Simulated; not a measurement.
# Lu4C4Te4, r2SCAN: a self-consistent calculation at fixed positions

Program: an electronic-structure code (development build), plane waves with its own PAW datasets. The cell is a known structure type with other elements put in, then strained and with its atoms displaced. It was generated, and needn't be a real material.

## Input

Lengths are in Å, energies in eV and positions fractional. Keys for the starting density, mixing and convergence are left out.

```yaml
crystal:
  lattice:
    - [7.056628, 0.017577, -0.005445]
    - [0.009359, 3.777841, 0.008999]
    - [-0.007157, 0.022214, 9.276453]
  atoms:
    - { symbol: Lu, position: [0.235136, 0.26507, 0.352215] }
    - { symbol: Lu, position: [0.283255, 0.744455, 0.835291] }
    - { symbol: Lu, position: [0.721969, 0.24565, 0.154177] }
    - { symbol: Lu, position: [0.770745, 0.783634, 0.674028] }
    - { symbol: C, position: [0.096278, 0.244901, 0.037756] }
    - { symbol: C, position: [0.417026, 0.725687, 0.529578] }
    - { symbol: C, position: [0.596114, 0.246887, 0.454144] }
    - { symbol: C, position: [0.909005, 0.748299, 0.954428] }
    - { symbol: Te, position: [0.10231, 0.241812, 0.632767] }
    - { symbol: Te, position: [0.407336, 0.732792, 0.142544] }
    - { symbol: Te, position: [0.58458, 0.22993, 0.852357] }
    - { symbol: Te, position: [0.912778, 0.749416, 0.351241] }
kpoints:
  mp_grid: { grid: [3, 5, 2], shift: [0.0, 0.5, 0.0] }
magnetization:
  spin_polarized: false
scf:
  occupations: { method: cold, width: 0.1082 }
  lower_state_search: "off"
hamiltonian:
  pseudopotentials: { kind: paw }
  xc: r2scan
total_charge: 2
basis:
  ecutwfc: 500
```

## Result

- Free energy: -87977.9792 eV per cell, -7331.4983 eV per atom (its zero depends on the PAW datasets)
- Energy extrapolated to zero smearing: -87977.9812 eV per cell
- Valence electrons: 178
- k-points at the start of the run: 16
- Spin: not polarised

Electrons near each atom are the smooth valence density's integral over a sphere (radii in Å: Lu 1.40, C 1.06, Te 1.40). The spheres may overlap, only waves up to 11 Å⁻¹ are summed, and the values aren't ionic charges.

| Atom | Electrons |
|---|---|
| Lu 1 | 22.84 |
| Lu 2 | 22.82 |
| Lu 3 | 22.78 |
| Lu 4 | 22.79 |
| C 5 | 3.02 |
| C 6 | 3.09 |
| C 7 | 3.05 |
| C 8 | 3.06 |
| Te 9 | 14.23 |
| Te 10 | 14.21 |
| Te 11 | 14.33 |
| Te 12 | 14.16 |

Long-wave Fourier components of the smooth valence density, as its integral over the cell times exp(-iG·r), in electrons:

| h k l | d, Å | Re | Im |
|---|---|---|---|
| 0 0 1 | 9.276 | -0.22 | 2.06 |
| 1 0 0 | 7.057 | -4.38 | -1.56 |
| 1 0 -1 | 5.620 | -23.6 | 6.02 |
| 1 0 1 | 5.612 | -24.2 | 3.57 |
| 0 0 2 | 4.638 | -35.4 | 2.01 |
| 1 0 -2 | 3.879 | -39.8 | -4.14 |
| 1 0 2 | 3.873 | 44.0 | -5.65 |
| 0 1 0 | 3.778 | 2.51 | -0.34 |
| 2 0 0 | 3.528 | -49.2 | 1.95 |
| 0 1 1 | 3.505 | -32.3 | 9.03 |
| 0 1 -1 | 3.493 | 31.0 | -3.45 |
| 1 1 0 | 3.337 | 0.09 | 8.51 |
| 1 -1 0 | 3.324 | 1.73 | 6.91 |
| 2 0 -1 | 3.300 | -7.30 | 4.06 |

This state isn't known to be the ground state.
